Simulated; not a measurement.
# Sn, a composed functional: a self-consistent calculation at fixed positions

Program: an electronic-structure code (development build), plane waves with its own PAW datasets. The system is an isolated atom, molecule or cluster in a periodic box.

## Input

Lengths are in Å, energies in eV and positions fractional. Keys for the starting density, mixing and convergence are left out.

```yaml
crystal:
  lattice:
    - [11.788424, 0.0, 0.0]
    - [0.0, 10.014975, 0.0]
    - [0.0, 0.0, 10.202321]
  atoms:
    - { symbol: Sn, position: [0.996973, 0.070334, 0.232897] }
kpoints:
  mp_grid: { grid: [1, 1, 1], shift: [0.0, 0.0, 0.0] }
magnetization:
  spin_polarized: false
scf:
  occupations: { method: cold, width: 0.0256 }
  lower_state_search: "off"
hamiltonian:
  pseudopotentials: { kind: paw }
  xc: { exchange: { rpbe: 0.58, slater: 0.42 }, correlation: pbe }
basis:
  ecutwfc: 420
```

## Result

- Free energy: -5940.2241 eV per cell, -5940.2241 eV per atom (its zero depends on the PAW datasets)
- Energy extrapolated to zero smearing: -5940.2155 eV per cell
- Valence electrons: 14
- k-points at the start of the run: 1
- Spin: not polarised

Electrons near each atom are the smooth valence density's integral over a sphere (radii in Å: Sn 1.40). The spheres may overlap, only waves up to 11 Å⁻¹ are summed, and the values aren't ionic charges.

| Atom | Electrons |
|---|---|
| Sn 1 | 11.96 |

Long-wave Fourier components of the smooth valence density, as its integral over the cell times exp(-iG·r), in electrons:

| h k l | d, Å | Re | Im |
|---|---|---|---|
| 1 0 0 | 11.788 | 13.3 | 0.25 |
| 0 0 1 | 10.202 | 1.41 | -13.1 |
| 0 1 0 | 10.015 | 11.9 | -5.61 |
| 1 0 1 | 7.714 | 1.59 | -12.5 |
| 1 0 -1 | 7.714 | 1.11 | 12.5 |
| 1 1 0 | 7.633 | 11.4 | -5.15 |
| 1 -1 0 | 7.633 | 11.2 | 5.58 |
| 0 1 1 | 7.147 | -4.06 | -11.7 |
| 0 1 -1 | 7.147 | 6.46 | 10.6 |
| 1 1 1 | 6.112 | -3.68 | -11.3 |
| 1 1 -1 | 6.112 | 6.00 | 10.2 |
| 1 -1 1 | 6.112 | 6.39 | -10.0 |
| 1 -1 -1 | 6.112 | -4.11 | 11.1 |
| 2 0 0 | 5.894 | 11.7 | 0.45 |

This state isn't known to be the ground state.
